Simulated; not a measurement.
# Mo2C2O6, r2SCAN: a self-consistent calculation at fixed positions

Program: an electronic-structure code (development build), plane waves with its own PAW datasets. The cell is a known structure type with other elements put in, then strained and with its atoms displaced. It was generated, and needn't be a real material.

## Input

Lengths are in Å, energies in eV and positions fractional. Keys for the starting density, mixing and convergence are left out.

```yaml
crystal:
  lattice:
    - [4.824656, 0.004378, 0.000314]
    - [-2.408536, 4.187716, 0.012301]
    - [-0.002185, -2.777553, 5.250728]
  atoms:
    - { symbol: Mo, position: [0.003708, 0.003641, 0.006249] }
    - { symbol: Mo, position: [0.50378, 0.001311, 0.502988] }
    - { symbol: C, position: [0.225971, 0.487213, 0.749174] }
    - { symbol: C, position: [0.74222, 0.498159, 0.24782] }
    - { symbol: O, position: [0.519247, 0.499415, 0.752473] }
    - { symbol: O, position: [0.248355, 0.765539, 0.749952] }
    - { symbol: O, position: [0.981797, 0.230703, 0.745733] }
    - { symbol: O, position: [0.489622, 0.50871, 0.257109] }
    - { symbol: O, position: [0.747234, 0.226526, 0.250151] }
    - { symbol: O, position: [0.020113, 0.776122, 0.254716] }
kpoints:
  mp_grid: { grid: [5, 5, 4], shift: [0.5, 0.0, 0.5] }
magnetization:
  spin_polarized: false
scf:
  occupations: { method: fermi_dirac, width: 0.0703 }
  lower_state_search: "off"
hamiltonian:
  pseudopotentials: { kind: paw }
  xc: r2scan
basis:
  ecutwfc: 500
```

## Result

- Free energy: -13842.8781 eV per cell, -1384.2878 eV per atom (its zero depends on the PAW datasets)
- Energy extrapolated to zero smearing: -13842.7630 eV per cell
- Valence electrons: 72
- k-points at the start of the run: 50
- Spin: not polarised

Electrons near each atom are the smooth valence density's integral over a sphere (radii in Å: Mo 1.40, C 1.06, O 0.95). The spheres may overlap, only waves up to 11 Å⁻¹ are summed, and the values aren't ionic charges.

| Atom | Electrons |
|---|---|
| Mo 1 | 12.48 |
| Mo 2 | 12.51 |
| C 3 | 5.95 |
| C 4 | 5.81 |
| O 5 | 5.87 |
| O 6 | 5.99 |
| O 7 | 6.13 |
| O 8 | 6.06 |
| O 9 | 5.94 |
| O 10 | 5.94 |

Long-wave Fourier components of the smooth valence density, as its integral over the cell times exp(-iG·r), in electrons:

| h k l | d, Å | Re | Im |
|---|---|---|---|
| 0 0 1 | 5.259 | -0.45 | -0.22 |
| 1 0 0 | 4.048 | 0.18 | 0.26 |
| 0 1 -1 | 4.043 | -0.35 | 0.54 |
| 1 -1 0 | 4.042 | 0.15 | 0.21 |
| 0 1 0 | 3.709 | 6.31 | -0.24 |
| 1 0 -1 | 3.692 | 5.67 | -0.43 |
| 1 -1 1 | 3.688 | 5.92 | -1.15 |
| 1 0 1 | 2.875 | 25.2 | -0.21 |
| 1 -1 -1 | 2.872 | 24.9 | 0.60 |
| 0 1 -2 | 2.863 | 25.3 | 1.01 |
| 0 0 2 | 2.630 | -14.2 | -0.35 |
| 0 1 1 | 2.528 | 0.40 | -0.60 |
| 1 0 -2 | 2.516 | -0.22 | 0.55 |
| 1 -1 2 | 2.514 | 0.28 | 0.22 |

This state isn't known to be the ground state.
